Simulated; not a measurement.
# PSeHf, PBEsol with spin-orbit coupling: a self-consistent calculation at fixed positions

Program: an electronic-structure code (development build), plane waves with its own PAW datasets. The cell is a known structure type with other elements put in, then strained and with its atoms displaced. It was generated, and needn't be a real material.

## Input

Lengths are in Å, energies in eV and positions fractional. Keys for the starting density, mixing and convergence are left out.

```yaml
crystal:
  lattice:
    - [2.091614, 3.611525, 0.0322]
    - [-2.030221, 3.57608, 0.030576]
    - [0.002634, 0.058768, 6.713002]
  atoms:
    - { symbol: P, position: [0.273261, 0.371119, 0.187713] }
    - { symbol: Se, position: [0.340549, 0.363854, 0.597618] }
    - { symbol: Hf, position: [0.059771, 0.926341, 0.009112] }
kpoints:
  mp_grid: { grid: [5, 5, 3], shift: [0.5, 0.0, 0.5] }
magnetization:
  noncollinear: true
  spin_orbit: true
scf:
  occupations: { method: fermi_dirac }
hamiltonian:
  pseudopotentials: { kind: paw_fr }
  xc: pbesol
basis:
  ecutwfc: 420
```

## Result

- Free energy: -21779.1506 eV per cell, -7259.7169 eV per atom (its zero depends on the PAW datasets)
- Energy extrapolated to zero smearing: -21779.0972 eV per cell
- Valence electrons: 47
- k-points at the start of the run: 38
- Spin: spinor wavefunctions, with every site's spin moment under 0.01 μB

Electrons near each atom are the smooth valence density's integral over a sphere (radii in Å: P 1.39, Se 1.40, Hf 1.40). The spheres may overlap, only waves up to 11 Å⁻¹ are summed, and the values aren't ionic charges.

| Atom | Electrons |
|---|---|
| P 1 | 4.52 |
| Se 2 | 14.60 |
| Hf 3 | 23.76 |

Long-wave Fourier components of the smooth valence density, as its integral over the cell times exp(-iG·r), in electrons:

| h k l | d, Å | Re | Im |
|---|---|---|---|
| 0 0 1 | 6.712 | 12.9 | 3.33 |
| 1 0 0 | 3.602 | 11.0 | -19.6 |
| 1 1 0 | 3.593 | 14.1 | 15.1 |
| 0 1 0 | 3.549 | 7.43 | -2.18 |
| 0 0 2 | 3.356 | 20.8 | -14.9 |
| 1 1 1 | 3.191 | 15.2 | -8.28 |
| 1 0 1 | 3.186 | 24.7 | -3.98 |
| 1 0 -1 | 3.162 | 18.2 | 4.41 |
| 0 1 1 | 3.148 | 25.3 | 10.3 |
| 1 1 -1 | 3.145 | 24.4 | -4.67 |
| 0 1 -1 | 3.127 | 17.0 | 18.0 |
| 1 1 2 | 2.474 | 23.7 | 5.08 |
| 1 0 2 | 2.467 | 3.45 | -4.29 |
| 0 1 2 | 2.448 | 5.36 | 9.34 |

This state isn't known to be the ground state.
